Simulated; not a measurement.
# P4Zn2Ge2, PBEsol: a self-consistent calculation at fixed positions

Program: an electronic-structure code (development build), plane waves with its own PAW datasets. The cell is a known structure type with other elements put in, at an estimated volume. It was generated, and needn't be a real material.

## Input

Lengths are in Å, energies in eV and positions fractional. Keys for the starting density, mixing and convergence are left out.

```yaml
crystal:
  lattice:
    - [0.0, 5.829129, 0.0]
    - [5.829129, 0.0, 0.0]
    - [2.914564, 2.914564, -5.142899]
  atoms:
    - { symbol: P, position: [0.375, 0.395, 0.75] }
    - { symbol: P, position: [0.605, 0.125, 0.25] }
    - { symbol: P, position: [0.875, 0.855, 0.75] }
    - { symbol: P, position: [0.145, 0.625, 0.25] }
    - { symbol: Zn, position: [0.5, 0.5, 0.0] }
    - { symbol: Zn, position: [0.25, 0.75, 0.5] }
    - { symbol: Ge, position: [0.0, 0.0, 0.0] }
    - { symbol: Ge, position: [0.75, 0.25, 0.5] }
kpoints:
  mp_grid: { grid: [4, 4, 4], shift: [0.0, 0.0, 0.0] }
magnetization:
  spin_polarized: false
scf:
  occupations: { method: tetrahedron }
  lower_state_search: "off"
hamiltonian:
  pseudopotentials: { kind: paw }
  xc: pbesol
basis:
  ecutwfc: 420
```

## Result

- Free energy: -18029.5257 eV per cell, -2253.6907 eV per atom (its zero depends on the PAW datasets)
- Valence electrons: 72
- k-points at the start of the run: 13
- Spin: not polarised

Electrons near each atom are the smooth valence density's integral over a sphere (radii in Å: P 1.39, Zn 1.40, Ge 1.40). The spheres may overlap, only waves up to 11 Å⁻¹ are summed, and the values aren't ionic charges.

| Atom | Electrons |
|---|---|
| P 1 | 4.47 |
| P 2 | 4.47 |
| P 3 | 4.47 |
| P 4 | 4.47 |
| Zn 5 | 11.53 |
| Zn 6 | 11.53 |
| Ge 7 | 12.81 |
| Ge 8 | 12.81 |

Long-wave Fourier components of the smooth valence density, as its integral over the cell times exp(-iG·r), in electrons:

| h k l | d, Å | Re | Im |
|---|---|---|---|
| 0 1 0 | 5.071 | 0.92 | -0.92 |
| 1 0 0 | 5.071 | 0.92 | 0.92 |
| 0 1 1 | 5.071 | 0.92 | 0.92 |
| 1 0 1 | 5.071 | 0.92 | -0.92 |
| 1 1 0 | 3.216 | 37.4 | 8.08 |
| 1 1 2 | 3.216 | 37.4 | -8.08 |
| 1 -1 1 | 3.216 | 37.4 | 8.08 |
| 1 -1 -1 | 3.216 | 37.4 | -8.08 |
| 0 1 -1 | 2.955 | 1.41 | 1.41 |
| 1 0 -1 | 2.955 | 1.41 | -1.41 |
| 0 1 2 | 2.955 | 1.41 | -1.41 |
| 1 0 2 | 2.955 | 1.41 | 1.41 |
| 0 2 1 | 2.915 | 28.9 | 0.00 |
| 2 0 1 | 2.915 | 28.9 | 0.00 |

This state isn't known to be the ground state.
